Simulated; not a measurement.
# PrSc, r2SCAN: a self-consistent calculation at fixed positions

Program: an electronic-structure code (development build), plane waves with its own PAW datasets. The cell is a known structure type with other elements put in, at an estimated volume. It was generated, and needn't be a real material.

## Input

Lengths are in Å, energies in eV and positions fractional. Keys for the starting density, mixing and convergence are left out.

```yaml
crystal:
  lattice:
    - [0.0, 2.982735, 2.982735]
    - [2.982735, 0.0, 2.982735]
    - [2.982735, 2.982735, 0.0]
  atoms:
    - { symbol: Pr, position: [0.5, 0.5, 0.5] }
    - { symbol: Sc, position: [0.0, 0.0, 0.0] }
kpoints:
  mp_grid: { grid: [5, 5, 5], shift: [0.0, 0.0, 0.0] }
magnetization:
  spin_polarized: false
scf:
  occupations: { method: fermi_dirac }
  lower_state_search: standard
hamiltonian:
  pseudopotentials: { kind: paw }
  xc: r2scan
basis:
  ecutwfc: 500
```

## Result

- Free energy: -9086.3706 eV per cell, -4543.1853 eV per atom (its zero depends on the PAW datasets)
- Energy extrapolated to zero smearing: -9086.1824 eV per cell
- Valence electrons: 24
- k-points at the start of the run: 63 (the crystal's symmetry wasn't imposed)
- Spin: not polarised

Electrons near each atom are the smooth valence density's integral over a sphere (radii in Å: Pr 1.40, Sc 1.40). The spheres may overlap, only waves up to 11 Å⁻¹ are summed, and the values aren't ionic charges.

| Atom | Electrons |
|---|---|
| Pr 1 | 10.61 |
| Sc 2 | 9.68 |

Long-wave Fourier components of the smooth valence density, as its integral over the cell times exp(-iG·r), in electrons:

| h k l | d, Å | Re | Im |
|---|---|---|---|
| 0 0 1 | 3.444 | 0.37 | 0.00 |
| 0 1 0 | 3.444 | 0.37 | 0.00 |
| 1 0 0 | 3.444 | 0.37 | 0.00 |
| 1 1 1 | 3.444 | 0.37 | 0.00 |
| 0 1 1 | 2.983 | 11.6 | 0.00 |
| 1 0 1 | 2.983 | 11.6 | 0.00 |
| 1 1 0 | 2.983 | 11.6 | 0.00 |
| 0 1 -1 | 2.109 | 7.26 | 0.00 |
| 1 0 -1 | 2.109 | 7.26 | 0.00 |
| 1 1 2 | 2.109 | 7.26 | 0.00 |
| 1 -1 0 | 2.109 | 7.26 | 0.00 |
| 1 2 1 | 2.109 | 7.26 | 0.00 |
| 2 1 1 | 2.109 | 7.26 | 0.00 |
| 0 1 2 | 1.799 | 1.88 | 0.00 |

This state isn't known to be the ground state.
